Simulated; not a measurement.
# Co4O6, r2SCAN: a self-consistent calculation at fixed positions

Program: an electronic-structure code (development build), plane waves with its own PAW datasets. The cell is a known structure type with other elements put in, at an estimated volume. It was generated, and needn't be a real material.

## Input

Lengths are in Å, energies in eV and positions fractional. Keys for the starting density, mixing and convergence are left out.

```yaml
crystal:
  lattice:
    - [2.333172, 4.041171, 0.0]
    - [-2.333172, 4.041171, 0.0]
    - [0.0, -2.694114, 4.278535]
  atoms:
    - { symbol: Co, position: [0.3466, 0.3466, 0.0398], spin: 3.0 }
    - { symbol: Co, position: [0.1534, 0.1534, 0.4602], spin: 3.0 }
    - { symbol: Co, position: [0.6534, 0.6534, 0.9602], spin: 3.0 }
    - { symbol: Co, position: [0.8466, 0.8466, 0.5398], spin: 3.0 }
    - { symbol: O, position: [0.563, 0.937, 0.75], spin: 0.0 }
    - { symbol: O, position: [0.25, 0.563, 0.75], spin: 0.0 }
    - { symbol: O, position: [0.937, 0.25, 0.75], spin: 0.0 }
    - { symbol: O, position: [0.437, 0.063, 0.25], spin: 0.0 }
    - { symbol: O, position: [0.75, 0.437, 0.25], spin: 0.0 }
    - { symbol: O, position: [0.063, 0.75, 0.25], spin: 0.0 }
kpoints:
  mp_grid: { grid: [5, 5, 4], shift: [0.5, 0.5, 0.5] }
magnetization:
  spin_polarized: true
scf:
  occupations: { method: fermi_dirac, width: 0.0161 }
hamiltonian:
  pseudopotentials: { kind: paw }
  xc: r2scan
basis:
  ecutwfc: 500
```

## Result

- Free energy: -23935.1195 eV per cell, -2393.5120 eV per atom (its zero depends on the PAW datasets)
- Energy extrapolated to zero smearing: -23935.1195 eV per cell
- Valence electrons: 104
- k-points at the start of the run: 30
- Spin: collinear, with every site's spin moment under 0.01 μB

Electrons near each atom are the smooth valence density's integral over a sphere (radii in Å: Co 1.39, O 0.95). The spheres may overlap, only waves up to 11 Å⁻¹ are summed, and the values aren't ionic charges.

| Atom | Electrons |
|---|---|
| Co 1 | 18.28 |
| Co 2 | 18.28 |
| Co 3 | 18.28 |
| Co 4 | 18.28 |
| O 5 | 5.82 |
| O 6 | 5.82 |
| O 7 | 5.82 |
| O 8 | 5.82 |
| O 9 | 5.82 |
| O 10 | 5.82 |

Long-wave Fourier components of the smooth valence density, as its integral over the cell times exp(-iG·r), in electrons:

| h k l | d, Å | Re | Im |
|---|---|---|---|
| 0 1 -1 | 3.420 | -20.6 | 0.00 |
| 1 0 -1 | 3.420 | -20.6 | 0.00 |
| 1 1 0 | 3.420 | -20.6 | 0.00 |
| 0 1 1 | 2.513 | -32.3 | 0.00 |
| 1 0 1 | 2.513 | -32.3 | 0.00 |
| 1 1 -2 | 2.513 | -32.3 | 0.00 |
| 1 2 -1 | 2.333 | 32.4 | 0.00 |
| 1 -1 0 | 2.333 | 32.4 | 0.00 |
| 2 1 -1 | 2.333 | 32.4 | 0.00 |
| 0 0 2 | 2.139 | 15.8 | 0.00 |
| 1 2 -2 | 2.048 | 15.9 | 0.00 |
| 1 -1 1 | 2.048 | -15.9 | 0.00 |
| 1 -1 -1 | 2.048 | 15.9 | 0.00 |
| 2 1 -2 | 2.048 | -15.9 | 0.00 |

This state isn't known to be the ground state.
